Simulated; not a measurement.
# O6Sc2Co2, r2SCAN: a self-consistent calculation at fixed positions

Program: an electronic-structure code (development build), plane waves with its own PAW datasets. The cell is a known structure type with other elements put in, at an estimated volume. It was generated, and needn't be a real material.

## Input

Lengths are in Å, energies in eV and positions fractional. Keys for the starting density, mixing and convergence are left out.

```yaml
crystal:
  lattice:
    - [2.379776, -4.588111, 0.0]
    - [0.0, 2.911226, -4.270694]
    - [3.232961, 4.588111, 0.0]
  atoms:
    - { symbol: O, position: [0.49, 0.72, 0.64] }
    - { symbol: O, position: [0.28, 0.13, 0.64] }
    - { symbol: O, position: [0.87, 0.51, 0.64] }
    - { symbol: O, position: [0.51, 0.28, 0.36] }
    - { symbol: O, position: [0.72, 0.87, 0.36] }
    - { symbol: O, position: [0.13, 0.49, 0.36] }
    - { symbol: Sc, position: [0.151, 0.849, 0.453] }
    - { symbol: Sc, position: [0.849, 0.151, 0.547] }
    - { symbol: Co, position: [0.35, 0.65, 0.05] }
    - { symbol: Co, position: [0.65, 0.35, 0.95] }
kpoints:
  mp_grid: { grid: [4, 4, 4], shift: [0.0, 0.0, 0.0] }
magnetization:
  spin_polarized: false
scf:
  occupations: { method: fermi_dirac }
  lower_state_search: "off"
hamiltonian:
  pseudopotentials: { kind: paw }
  xc: r2scan
basis:
  ecutwfc: 500
```

## Result

- Free energy: -17948.6784 eV per cell, -1794.8678 eV per atom (its zero depends on the PAW datasets)
- Energy extrapolated to zero smearing: -17948.6010 eV per cell
- Valence electrons: 92
- k-points at the start of the run: 14
- Spin: not polarised

Electrons near each atom are the smooth valence density's integral over a sphere (radii in Å: O 0.95, Sc 1.40, Co 1.39). The spheres may overlap, only waves up to 11 Å⁻¹ are summed, and the values aren't ionic charges.

| Atom | Electrons |
|---|---|
| O 1 | 5.70 |
| O 2 | 5.70 |
| O 3 | 5.70 |
| O 4 | 5.70 |
| O 5 | 5.70 |
| O 6 | 5.70 |
| Sc 7 | 11.17 |
| Sc 8 | 11.17 |
| Co 9 | 16.11 |
| Co 10 | 16.11 |

Long-wave Fourier components of the smooth valence density, as its integral over the cell times exp(-iG·r), in electrons:

| h k l | d, Å | Re | Im |
|---|---|---|---|
| 0 0 1 | 4.754 | -8.88 | 0.00 |
| 0 1 0 | 4.271 | -12.8 | 0.00 |
| 1 -1 -1 | 4.271 | -12.8 | 0.00 |
| 1 0 0 | 4.271 | -12.8 | 0.00 |
| 0 1 1 | 3.791 | -12.8 | 0.00 |
| 1 -1 0 | 3.791 | -12.8 | 0.00 |
| 1 0 -1 | 3.791 | -12.8 | 0.00 |
| 0 1 -1 | 2.789 | -24.2 | 0.00 |
| 1 -1 -2 | 2.789 | -24.2 | 0.00 |
| 1 0 1 | 2.789 | -24.2 | 0.00 |
| 1 -2 -1 | 2.584 | 23.4 | 0.00 |
| 1 1 0 | 2.584 | 23.4 | 0.00 |
| 2 -1 -1 | 2.584 | 23.4 | 0.00 |
| 0 1 2 | 2.405 | 3.45 | 0.00 |

This state isn't known to be the ground state.
